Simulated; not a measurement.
# Co2B2Y, r2SCANh: a self-consistent calculation at fixed positions

Program: an electronic-structure code (development build), plane waves with its own PAW datasets. The cell is strained, with displaced atoms. It was generated, and needn't be a real material.

## Input

Lengths are in Å, energies in eV and positions fractional. Keys for the starting density, mixing and convergence are left out.

```yaml
crystal:
  lattice:
    - [-0.038634, 3.616701, -0.074356]
    - [3.739837, -0.038634, -0.014829]
    - [1.870016, 1.886387, -4.817904]
  atoms:
    - { symbol: Co, position: [0.729448, 0.279722, 0.464752] }
    - { symbol: Co, position: [0.242447, 0.722108, 0.514354] }
    - { symbol: B, position: [0.361322, 0.399655, 0.239315] }
    - { symbol: B, position: [0.603322, 0.651712, 0.737415] }
    - { symbol: "Y", position: [0.98485, 0.00098, 0.993658] }
kpoints:
  mp_grid: { grid: [3, 3, 2], shift: [0, 0, 0] }
magnetization:
  spin_polarized: false
scf:
  occupations: { method: cold, width: 0.0308 }
hamiltonian:
  pseudopotentials: { kind: paw }
  xc: r2scanh
basis:
  ecutwfc: 500
```

## Result

The hybrid ran on the mesh above. Its free energy and density were then corrected to a 5×5×4 mesh, by adding the change that an r2SCAN run showed between the two meshes.

- Free energy: -14433.8895 eV per cell, -2886.7779 eV per atom (its zero depends on the PAW datasets)
- Valence electrons: 51
- k-points at the start of the run: 10
- Spin: not polarised

Electrons near each atom are the smooth valence density's integral over a sphere (radii in Å: Co 1.39, B 1.15, Y 1.40). The spheres may overlap, only waves up to 11 Å⁻¹ are summed, and the values aren't ionic charges.

| Atom | Electrons |
|---|---|
| Co 1 | 17.07 |
| Co 2 | 17.08 |
| B 3 | 2.70 |
| B 4 | 2.70 |
| Y 5 | 8.85 |

Long-wave Fourier components of the smooth valence density, as its integral over the cell times exp(-iG·r), in electrons:

| h k l | d, Å | Re | Im |
|---|---|---|---|
| 0 0 1 | 4.770 | -21.8 | -1.64 |
| 0 1 1 | 3.492 | 4.41 | 0.47 |
| 0 1 0 | 3.471 | -1.15 | 0.38 |
| 1 0 1 | 3.426 | 9.04 | 1.22 |
| 1 0 0 | 3.334 | 2.51 | 0.20 |
| 1 -1 0 | 2.627 | -16.3 | -1.10 |
| 1 1 1 | 2.571 | -16.6 | -2.83 |
| 1 0 2 | 2.438 | -2.38 | -0.66 |
| 0 1 2 | 2.433 | 8.10 | 0.64 |
| 0 1 -1 | 2.412 | 12.4 | -0.98 |
| 0 0 2 | 2.385 | 22.7 | 2.77 |
| 1 0 -1 | 2.340 | 2.28 | 0.19 |
| 1 -1 1 | 2.324 | 23.4 | 3.68 |
| 1 1 2 | 2.297 | 24.1 | 5.07 |

This state isn't known to be the ground state.
